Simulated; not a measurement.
# Ba2BeYP6, PBE: a self-consistent calculation at fixed positions

Program: an electronic-structure code (development build), plane waves with its own PAW datasets. The cell is a known structure type with other elements put in, at an estimated volume. It was generated, and needn't be a real material.

## Input

Lengths are in Å, energies in eV and positions fractional. Keys for the starting density, mixing and convergence are left out.

```yaml
crystal:
  lattice:
    - [0.0, 4.561752, 4.561752]
    - [4.561752, 0.0, 4.561752]
    - [4.561752, 4.561752, 0.0]
  atoms:
    - { symbol: Ba, position: [0.25, 0.25, 0.25] }
    - { symbol: Ba, position: [0.75, 0.75, 0.75] }
    - { symbol: Be, position: [0.0, 0.0, 0.0] }
    - { symbol: "Y", position: [0.5, 0.5, 0.5] }
    - { symbol: P, position: [0.754, 0.246, 0.246] }
    - { symbol: P, position: [0.246, 0.754, 0.246] }
    - { symbol: P, position: [0.246, 0.754, 0.754] }
    - { symbol: P, position: [0.754, 0.246, 0.754] }
    - { symbol: P, position: [0.246, 0.246, 0.754] }
    - { symbol: P, position: [0.754, 0.754, 0.246] }
kpoints:
  mp_grid: { grid: [4, 4, 4], shift: [0.0, 0.0, 0.0] }
magnetization:
  spin_polarized: false
scf:
  occupations: { method: fermi_dirac }
  lower_state_search: "off"
hamiltonian:
  pseudopotentials: { kind: paw }
  xc: pbe
basis:
  ecutwfc: 420
```

## Result

- Free energy: -20373.4507 eV per cell, -2037.3451 eV per atom (its zero depends on the PAW datasets)
- Energy extrapolated to zero smearing: -20373.3654 eV per cell
- Valence electrons: 63
- k-points at the start of the run: 8
- Spin: not polarised

Electrons near each atom are the smooth valence density's integral over a sphere (radii in Å: Ba 1.40, Be 1.31, Y 1.40, P 1.39). The spheres may overlap, only waves up to 11 Å⁻¹ are summed, and the values aren't ionic charges.

| Atom | Electrons |
|---|---|
| Ba 1 | 7.46 |
| Ba 2 | 7.46 |
| Be 3 | 2.40 |
| Y 4 | 10.21 |
| P 5 | 4.53 |
| P 6 | 4.53 |
| P 7 | 4.53 |
| P 8 | 4.53 |
| P 9 | 4.53 |
| P 10 | 4.53 |

Long-wave Fourier components of the smooth valence density, as its integral over the cell times exp(-iG·r), in electrons:

| h k l | d, Å | Re | Im |
|---|---|---|---|
| 0 0 1 | 5.268 | -6.63 | 0.00 |
| 0 1 0 | 5.268 | -6.63 | 0.00 |
| 1 0 0 | 5.268 | -6.63 | 0.00 |
| 1 1 1 | 5.268 | -6.63 | 0.00 |
| 0 1 1 | 4.562 | 3.42 | 0.00 |
| 1 0 1 | 4.562 | 3.42 | 0.00 |
| 1 1 0 | 4.562 | 3.42 | 0.00 |
| 0 1 -1 | 3.226 | 10.2 | 0.00 |
| 1 0 -1 | 3.226 | 10.2 | 0.00 |
| 1 1 2 | 3.226 | 10.2 | 0.00 |
| 1 2 1 | 3.226 | 10.2 | 0.00 |
| 1 -1 0 | 3.226 | 10.2 | 0.00 |
| 2 1 1 | 3.226 | 10.2 | 0.00 |
| 0 1 2 | 2.751 | -4.38 | 0.00 |

This state isn't known to be the ground state.
